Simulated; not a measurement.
# HoSb, PBE: a self-consistent calculation at fixed positions

Program: an electronic-structure code (development build), plane waves with its own PAW datasets. The cell is a known structure type with other elements put in, at an estimated volume. It was generated, and needn't be a real material.

## Input

Lengths are in Å, energies in eV and positions fractional. Keys for the starting density, mixing and convergence are left out.

```yaml
crystal:
  lattice:
    - [0.0, 3.046313, 3.046313]
    - [3.046313, 0.0, 3.046313]
    - [3.046313, 3.046313, 0.0]
  atoms:
    - { symbol: Ho, position: [0.0, 0.0, 0.0] }
    - { symbol: Sb, position: [0.5, 0.5, 0.5] }
kpoints:
  mp_grid: { grid: [5, 5, 5], shift: [0.0, 0.0, 0.0] }
magnetization:
  spin_polarized: false
scf:
  occupations: { method: fermi_dirac }
  lower_state_search: "off"
hamiltonian:
  pseudopotentials: { kind: paw }
  xc: pbe
basis:
  ecutwfc: 420
```

## Result

- Free energy: -17803.4051 eV per cell, -8901.7026 eV per atom (its zero depends on the PAW datasets)
- Energy extrapolated to zero smearing: -17803.0671 eV per cell
- Valence electrons: 36
- k-points at the start of the run: 10
- Spin: not polarised

Electrons near each atom are the smooth valence density's integral over a sphere (radii in Å: Ho 1.40, Sb 1.40). The spheres may overlap, only waves up to 11 Å⁻¹ are summed, and the values aren't ionic charges.

| Atom | Electrons |
|---|---|
| Ho 1 | 18.95 |
| Sb 2 | 13.30 |

Long-wave Fourier components of the smooth valence density, as its integral over the cell times exp(-iG·r), in electrons:

| h k l | d, Å | Re | Im |
|---|---|---|---|
| 0 1 0 | 3.518 | 4.85 | 0.00 |
| 1 0 0 | 3.518 | 4.85 | 0.00 |
| 0 0 1 | 3.518 | 4.85 | 0.00 |
| 1 1 1 | 3.518 | 4.85 | 0.00 |
| 0 1 1 | 3.046 | 22.7 | 0.00 |
| 1 0 1 | 3.046 | 22.7 | 0.00 |
| 1 1 0 | 3.046 | 22.7 | 0.00 |
| 1 -1 0 | 2.154 | 16.6 | 0.00 |
| 0 1 -1 | 2.154 | 16.6 | 0.00 |
| 1 0 -1 | 2.154 | 16.6 | 0.00 |
| 1 2 1 | 2.154 | 16.6 | 0.00 |
| 2 1 1 | 2.154 | 16.6 | 0.00 |
| 1 1 2 | 2.154 | 16.6 | 0.00 |
| 1 -1 1 | 1.837 | 3.26 | 0.00 |

This state isn't known to be the ground state.
